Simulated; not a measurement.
# Hg6I2O2, r2SCAN: a self-consistent calculation at fixed positions

Program: an electronic-structure code (development build), plane waves with its own PAW datasets. The cell is a known structure type with other elements put in, at an estimated volume. It was generated, and needn't be a real material.

## Input

Lengths are in Å, energies in eV and positions fractional. Keys for the starting density, mixing and convergence are left out.

```yaml
crystal:
  lattice:
    - [3.540312, 6.132, 0.0]
    - [-3.540312, 6.132, 0.0]
    - [0.0, 0.0, 6.301095]
  atoms:
    - { symbol: Hg, position: [0.16078, 0.16078, 0.25] }
    - { symbol: Hg, position: [0.83922, 0.32156, 0.75] }
    - { symbol: Hg, position: [0.67844, 0.16078, 0.25] }
    - { symbol: Hg, position: [0.83922, 0.83922, 0.75] }
    - { symbol: Hg, position: [0.16078, 0.67844, 0.25] }
    - { symbol: Hg, position: [0.32156, 0.83922, 0.75] }
    - { symbol: I, position: [0.66667, 0.66666, 0.25] }
    - { symbol: I, position: [0.33333, 0.33334, 0.75] }
    - { symbol: O, position: [0.0, 0.0, 0.0] }
    - { symbol: O, position: [0.0, 0.0, 0.5] }
kpoints:
  mp_grid: { grid: [3, 3, 3], shift: [0.0, 0.0, 0.5] }
magnetization:
  spin_polarized: false
scf:
  occupations: { method: methfessel_paxton, width: 0.0544 }
  lower_state_search: "off"
hamiltonian:
  pseudopotentials: { kind: paw }
  xc: r2scan
basis:
  ecutwfc: 500
```

## Result

- Free energy: -99153.2415 eV per cell, -9915.3241 eV per atom (its zero depends on the PAW datasets)
- Energy extrapolated to zero smearing: -99153.2413 eV per cell
- Valence electrons: 166
- k-points at the start of the run: 6
- Spin: not polarised

Electrons near each atom are the smooth valence density's integral over a sphere (radii in Å: Hg 1.40, I 1.40, O 0.95). The spheres may overlap, only waves up to 11 Å⁻¹ are summed, and the values aren't ionic charges.

| Atom | Electrons |
|---|---|
| Hg 1 | 18.39 |
| Hg 2 | 18.39 |
| Hg 3 | 18.39 |
| Hg 4 | 18.39 |
| Hg 5 | 18.39 |
| Hg 6 | 18.39 |
| I 7 | 14.99 |
| I 8 | 14.99 |
| O 9 | 5.42 |
| O 10 | 5.42 |

Long-wave Fourier components of the smooth valence density, as its integral over the cell times exp(-iG·r), in electrons:

| h k l | d, Å | Re | Im |
|---|---|---|---|
| 1 1 0 | 6.132 | 18.6 | 0.00 |
| 0 1 0 | 6.132 | 18.6 | 0.00 |
| 1 0 0 | 6.132 | 18.6 | 0.00 |
| 0 1 1 | 4.394 | -2.56 | 0.00 |
| 0 1 -1 | 4.394 | 2.56 | 0.00 |
| 1 0 1 | 4.394 | -2.56 | 0.00 |
| 1 0 -1 | 4.394 | 2.56 | 0.00 |
| 1 1 1 | 4.394 | 2.56 | 0.00 |
| 1 1 -1 | 4.394 | -2.56 | 0.00 |
| 1 2 0 | 3.540 | 4.92 | 0.00 |
| 2 1 0 | 3.540 | 4.92 | 0.00 |
| 1 -1 0 | 3.540 | 4.92 | 0.00 |
| 0 0 2 | 3.151 | -89.9 | 0.00 |
| 2 2 0 | 3.066 | -39.3 | 0.00 |

This state isn't known to be the ground state.
